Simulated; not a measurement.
# OsF6K, PBE: a self-consistent calculation at fixed positions

Program: an electronic-structure code (development build), plane waves with its own PAW datasets. The cell is strained, with displaced atoms. It was generated, and needn't be a real material.

## Input

Lengths are in Å, energies in eV and positions fractional. Keys for the starting density, mixing and convergence are left out.

```yaml
crystal:
  lattice:
    - [4.94834, 0.040318, -0.039003]
    - [-0.578476, 4.954901, 0.018144]
    - [-0.662492, -0.70038, 4.826839]
  atoms:
    - { symbol: Os, position: [0.985753, 0.001866, 0.991025] }
    - { symbol: F, position: [0.711845, 0.799833, 0.105569] }
    - { symbol: F, position: [0.140259, 0.737636, 0.775545] }
    - { symbol: F, position: [0.790674, 0.093717, 0.710767] }
    - { symbol: F, position: [0.240469, 0.250485, 0.938119] }
    - { symbol: F, position: [0.868728, 0.285701, 0.196319] }
    - { symbol: F, position: [0.18753, 0.917915, 0.250848] }
    - { symbol: K, position: [0.480487, 0.488915, 0.517185] }
kpoints:
  mp_grid: { grid: [4, 4, 4], shift: [0.0, 0.0, 0.0] }
magnetization:
  spin_polarized: false
scf:
  occupations: { method: fermi_dirac }
  lower_state_search: "off"
hamiltonian:
  pseudopotentials: { kind: paw }
  xc: pbe
basis:
  ecutwfc: 420
```

## Result

- Free energy: -17769.0012 eV per cell, -2221.1251 eV per atom (its zero depends on the PAW datasets)
- Energy extrapolated to zero smearing: -17768.8332 eV per cell
- Valence electrons: 67
- k-points at the start of the run: 36
- Spin: not polarised

Electrons near each atom are the smooth valence density's integral over a sphere (radii in Å: Os 1.40, F 0.96, K 1.40). The spheres may overlap, only waves up to 11 Å⁻¹ are summed, and the values aren't ionic charges.

| Atom | Electrons |
|---|---|
| Os 1 | 17.93 |
| F 2 | 6.81 |
| F 3 | 6.76 |
| F 4 | 6.90 |
| F 5 | 6.87 |
| F 6 | 6.79 |
| F 7 | 7.00 |
| K 8 | 7.80 |

Long-wave Fourier components of the smooth valence density, as the integral over the cell of the density times exp(-iG·r), in electrons:

| h k l | d, Å | Re | Im |
|---|---|---|---|
| 0 1 0 | 4.911 | 16.3 | -1.17 |
| 1 0 0 | 4.857 | 16.8 | 0.16 |
| 0 0 1 | 4.823 | 18.0 | 0.02 |
| 1 0 -1 | 3.732 | 13.5 | -0.04 |
| 0 1 -1 | 3.710 | 15.5 | -0.19 |
| 1 -1 0 | 3.697 | 14.5 | 4.16 |
| 1 1 0 | 3.252 | 19.4 | 1.44 |
| 0 1 1 | 3.223 | 14.9 | -1.60 |
| 1 0 1 | 3.179 | 18.6 | 0.05 |
| 1 1 -1 | 2.986 | 9.78 | -4.95 |
| 1 -1 -1 | 2.957 | 13.6 | 3.12 |
| 1 -1 1 | 2.913 | 7.40 | 1.58 |
| 1 1 1 | 2.478 | -17.7 | 0.76 |
| 0 2 0 | 2.455 | -2.39 | 4.28 |

This state isn't known to be the ground state.
